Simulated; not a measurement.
# Tl3Ru9, PBE +U: a self-consistent calculation at fixed positions

Program: an electronic-structure code (development build), plane waves with its own PAW datasets. The cell is a slab in vacuum. It was generated, and needn't be a real material.

## Input

Lengths are in Å, energies in eV and positions fractional. Keys for the starting density, mixing and convergence are left out.

```yaml
crystal:
  lattice:
    - [4.115184, 0.0, 0.0]
    - [2.053522, -4.231405, 0.0]
    - [0.0, 0.0, 21.563065]
  atoms:
    - { symbol: Tl, position: [0.99073, 0.061277, 0.01985] }
    - { symbol: Tl, position: [0.709625, 0.538054, 0.194857] }
    - { symbol: Tl, position: [0.485446, 0.021748, 0.365749] }
    - { symbol: Ru, position: [0.689719, 0.666404, 0.065305], spin: 2.0 }
    - { symbol: Ru, position: [0.383831, 0.179951, 0.232971], spin: 2.0 }
    - { symbol: Ru, position: [0.155668, 0.632742, 0.396996], spin: 2.0 }
    - { symbol: Ru, position: [0.051492, 0.873009, 0.14838], spin: 2.0 }
    - { symbol: Ru, position: [0.778134, 0.381759, 0.307409], spin: 2.0 }
    - { symbol: Ru, position: [0.559688, 0.825424, 0.473861], spin: 2.0 }
    - { symbol: Ru, position: [0.360918, 0.299411, 0.101948], spin: 2.0 }
    - { symbol: Ru, position: [0.069437, 0.762104, 0.264101], spin: 2.0 }
    - { symbol: Ru, position: [0.89094, 0.244416, 0.433952], spin: 2.0 }
kpoints:
  mp_grid: { grid: [5, 4, 1], shift: [0.5, 0.5, 0.0] }
magnetization:
  spin_polarized: true
scf:
  occupations: { method: fermi_dirac, width: 0.0764 }
hamiltonian:
  pseudopotentials: { kind: paw }
  xc: pbe
  hubbard:
    projectors: all-electron-ortho-atomic
    sites: [{ species: Ru, l: d, u_eff: 1.2 }]
basis:
  ecutwfc: 420
```

## Result

- Free energy: -87217.7194 eV per cell, -7268.1433 eV per atom (its zero depends on the PAW datasets)
- Energy extrapolated to zero smearing: -87217.5887 eV per cell
- Valence electrons: 183
- k-points at the start of the run: 10
- Spin: collinear
- Total spin moment of the cell: about 9.8 μB

Electrons near each atom are the smooth valence density's integral over a sphere (radii in Å: Tl 1.40, Ru 1.40). The spheres may overlap, only waves up to 11 Å⁻¹ are summed, and the values aren't ionic charges. The spin moments are the program's own, from other spheres that don't overlap.

| Atom | Electrons | Spin moment, μB |
|---|---|---|
| Tl 1 | 11.38 | -0.01 |
| Tl 2 | 11.82 | 0.02 |
| Tl 3 | 11.77 | 0.01 |
| Ru 4 | 15.06 | 1.06 |
| Ru 5 | 15.24 | 0.68 |
| Ru 6 | 15.17 | 0.86 |
| Ru 7 | 15.21 | 0.72 |
| Ru 8 | 15.22 | 0.71 |
| Ru 9 | 14.97 | 1.53 |
| Ru 10 | 15.02 | 1.26 |
| Ru 11 | 15.24 | 0.90 |
| Ru 12 | 15.10 | 1.13 |

Long-wave Fourier components of the smooth valence density, as its integral over the cell times exp(-iG·r), in electrons:

| h k l | d, Å | Re | Im |
|---|---|---|---|
| 0 0 1 | 21.563 | -2.83 | -117 |
| 0 0 2 | 10.781 | -1.13 | 1.32 |
| 0 0 3 | 7.188 | -3.76 | -36.8 |
| 0 0 4 | 5.391 | 2.08 | 5.84 |
| 0 0 5 | 4.313 | 1.38 | -31.4 |
| 0 1 0 | 4.231 | 2.14 | 5.68 |
| 0 1 1 | 4.152 | 0.89 | 2.26 |
| 0 1 -1 | 4.152 | -0.51 | -6.75 |
| 0 1 2 | 3.939 | 14.1 | 5.55 |
| 0 1 -2 | 3.939 | 5.52 | 6.09 |
| 1 0 0 | 3.702 | 5.64 | 6.72 |
| 1 1 0 | 3.699 | -0.40 | -4.98 |
| 1 0 1 | 3.649 | 3.78 | -7.86 |
| 1 0 -1 | 3.649 | 5.21 | 1.62 |

This state isn't known to be the ground state.
